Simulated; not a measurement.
# Li3Hg, PBE: a self-consistent calculation at fixed positions

Program: an electronic-structure code (development build), plane waves with its own PAW datasets. The cell matches entry 1539517 of the Crystallography Open Database, at 1.041 times its volume per atom.

## Input

Lengths are in Å, energies in eV and positions fractional. Keys for the starting density, mixing and convergence are left out.

```yaml
crystal:
  lattice:
    - [0.0, 3.32441, 3.32441]
    - [3.32441, 0.0, 3.32441]
    - [3.32441, 3.32441, 0.0]
  atoms:
    - { symbol: Li, position: [0.25, 0.25, 0.25] }
    - { symbol: Li, position: [0.75, 0.75, 0.75] }
    - { symbol: Hg, position: [0.0, 0.0, 0.0] }
    - { symbol: Li, position: [0.5, 0.5, 0.5] }
kpoints:
  mp_grid: { grid: [5, 5, 5], shift: [0.0, 0.0, 0.0] }
magnetization:
  spin_polarized: false
scf:
  occupations: { method: fermi_dirac }
  lower_state_search: "off"
hamiltonian:
  pseudopotentials: { kind: paw }
  xc: pbe
basis:
  ecutwfc: 420
```

## Result

- Free energy: -14428.6630 eV per cell, -3607.1658 eV per atom (its zero depends on the PAW datasets)
- Energy extrapolated to zero smearing: -14428.6236 eV per cell
- Valence electrons: 29
- k-points at the start of the run: 10
- Spin: not polarised

Electrons near each atom are the smooth valence density's integral over a sphere (radii in Å: Li 1.40, Hg 1.40). The spheres may overlap, only waves up to 11 Å⁻¹ are summed, and the values aren't ionic charges.

| Atom | Electrons |
|---|---|
| Li 1 | 2.63 |
| Li 2 | 2.63 |
| Hg 3 | 18.56 |
| Li 4 | 2.51 |

Long-wave Fourier components of the smooth valence density, as its integral over the cell times exp(-iG·r), in electrons:

| h k l | d, Å | Re | Im |
|---|---|---|---|
| 0 0 1 | 3.839 | 12.7 | 0.00 |
| 0 1 0 | 3.839 | 12.7 | 0.00 |
| 1 0 0 | 3.839 | 12.7 | 0.00 |
| 1 1 1 | 3.839 | 12.7 | 0.00 |
| 0 1 1 | 3.324 | 11.5 | 0.00 |
| 1 0 1 | 3.324 | 11.5 | 0.00 |
| 1 1 0 | 3.324 | 11.5 | 0.00 |
| 1 2 1 | 2.351 | 14.5 | 0.00 |
| 2 1 1 | 2.351 | 14.5 | 0.00 |
| 0 1 -1 | 2.351 | 14.5 | 0.00 |
| 1 0 -1 | 2.351 | 14.5 | 0.00 |
| 1 1 2 | 2.351 | 14.5 | 0.00 |
| 1 -1 0 | 2.351 | 14.5 | 0.00 |
| 0 1 2 | 2.005 | 6.25 | 0.00 |

This state isn't known to be the ground state.
